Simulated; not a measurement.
# VF3, r2SCAN: a self-consistent calculation at fixed positions

Program: an electronic-structure code (development build), plane waves with its own PAW datasets. The cell is a known structure type with other elements put in, at an estimated volume. It was generated, and needn't be a real material.

## Input

Lengths are in Å, energies in eV and positions fractional. Keys for the starting density, mixing and convergence are left out.

```yaml
crystal:
  lattice:
    - [3.96159837, 0.0, 0.0]
    - [0.0, 3.96159837, 0.0]
    - [0.0, 0.0, 3.96159837]
  atoms:
    - { symbol: V, position: [0.0, 0.0, 0.0], spin: 2.0 }
    - { symbol: F, position: [0.5, 0.0, 0.0] }
    - { symbol: F, position: [0.0, 0.5, 0.0] }
    - { symbol: F, position: [0.0, 0.0, 0.5] }
kpoints:
  mp_grid: { grid: [5, 5, 5], shift: [0.0, 0.0, 0.0] }
magnetization:
  spin_polarized: true
scf:
  occupations: { method: fermi_dirac, width: 0.0226 }
hamiltonian:
  pseudopotentials: { kind: paw }
  xc: r2scan
basis:
  ecutwfc: 500
```

## Result

- Free energy: -5350.5165 eV per cell, -1337.6291 eV per atom (its zero depends on the PAW datasets)
- Energy extrapolated to zero smearing: -5350.5161 eV per cell
- Valence electrons: 34
- k-points at the start of the run: 63 (the crystal's symmetry wasn't imposed)
- Spin: collinear
- Total spin moment of the cell: about 2.0 μB

Electrons near each atom are the smooth valence density's integral over a sphere (radii in Å: V 1.40, F 0.96). The spheres may overlap, only waves up to 11 Å⁻¹ are summed, and the values aren't ionic charges. The spin moments are the program's own, from other spheres that don't overlap.

| Atom | Electrons | Spin moment, μB |
|---|---|---|
| V 1 | 12.43 | 1.58 |
| F 2 | 6.76 | 0.02 |
| F 3 | 6.76 | 0.02 |
| F 4 | 6.76 | 0.02 |

Long-wave Fourier components of the smooth valence density, as the integral over the cell of the density times exp(-iG·r), in electrons:

| h k l | d, Å | Re | Im |
|---|---|---|---|
| 0 0 1 | 3.962 | 15.6 | 0.00 |
| 0 1 0 | 3.962 | 15.6 | 0.00 |
| 1 0 0 | 3.962 | 15.6 | 0.00 |
| 0 1 1 | 2.801 | 2.50 | 0.00 |
| 0 1 -1 | 2.801 | 2.42 | 0.00 |
| 1 0 1 | 2.801 | 2.50 | 0.00 |
| 1 0 -1 | 2.801 | 2.42 | 0.00 |
| 1 1 0 | 2.801 | 2.50 | 0.00 |
| 1 -1 0 | 2.801 | 2.42 | 0.00 |
| 1 1 1 | 2.287 | -7.03 | 0.00 |
| 1 1 -1 | 2.287 | -7.09 | 0.00 |
| 1 -1 1 | 2.287 | -7.09 | 0.00 |
| 1 -1 -1 | 2.287 | -7.09 | 0.00 |
| 0 0 2 | 1.981 | 17.6 | 0.00 |

This state isn't known to be the ground state.
